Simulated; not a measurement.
# Si2Os2Nd, a composed functional: a self-consistent calculation at fixed positions

Program: an electronic-structure code (development build), plane waves with its own PAW datasets. The cell is strained, with displaced atoms. It was generated, and needn't be a real material.

## Input

Lengths are in Å, energies in eV and positions fractional. Keys for the starting density, mixing and convergence are left out.

```yaml
crystal:
  lattice:
    - [-0.050831, 4.117748, 0.086765]
    - [4.229788, -0.050831, -0.019657]
    - [2.112797, 1.930528, -4.992332]
  atoms:
    - { symbol: Si, position: [0.381147, 0.368219, 0.248127] }
    - { symbol: Si, position: [0.625149, 0.624439, 0.746525] }
    - { symbol: Os, position: [0.751141, 0.25021, 0.49727] }
    - { symbol: Os, position: [0.249898, 0.763422, 0.496388] }
    - { symbol: Nd, position: [0.984424, 0.00857, 0.008513] }
kpoints:
  mp_grid: { grid: [5, 5, 4], shift: [0.5, 0.0, 0.5] }
magnetization:
  spin_polarized: false
scf:
  occupations: { method: fermi_dirac }
  lower_state_search: standard
hamiltonian:
  pseudopotentials: { kind: paw }
  xc: { exchange: r2scan, correlation: pbe }
basis:
  ecutwfc: 500
```

## Result

- Free energy: -31414.2530 eV per cell, -6282.8506 eV per atom (its zero depends on the PAW datasets)
- Energy extrapolated to zero smearing: -31414.0873 eV per cell
- Valence electrons: 54
- k-points at the start of the run: 50
- Spin: not polarised

Electrons near each atom are the smooth valence density's integral over a sphere (radii in Å: Si 1.40, Os 1.40, Nd 1.40). The spheres may overlap, only waves up to 11 Å⁻¹ are summed, and the values aren't ionic charges.

| Atom | Electrons |
|---|---|
| Si 1 | 4.02 |
| Si 2 | 3.98 |
| Os 3 | 15.05 |
| Os 4 | 15.05 |
| Nd 5 | 11.51 |

Long-wave Fourier components of the smooth valence density, as its integral over the cell times exp(-iG·r), in electrons:

| h k l | d, Å | Re | Im |
|---|---|---|---|
| 0 0 1 | 5.022 | -15.7 | -1.08 |
| 0 1 1 | 3.909 | 4.94 | -1.03 |
| 0 1 0 | 3.886 | 6.89 | -0.57 |
| 1 0 0 | 3.864 | 5.87 | 0.90 |
| 1 0 1 | 3.753 | 5.70 | 0.38 |
| 1 -1 0 | 2.985 | -9.61 | 0.15 |
| 1 1 1 | 2.914 | -9.44 | 0.46 |
| 1 0 -1 | 2.651 | 6.41 | 0.79 |
| 0 1 2 | 2.636 | 6.92 | -0.81 |
| 0 1 -1 | 2.614 | 5.65 | 0.05 |
| 1 -1 -1 | 2.608 | 20.7 | 1.39 |
| 1 1 0 | 2.546 | 20.0 | -0.48 |
| 1 0 2 | 2.546 | 6.12 | -0.03 |
| 1 -1 1 | 2.526 | 19.7 | 1.39 |

This state isn't known to be the ground state.
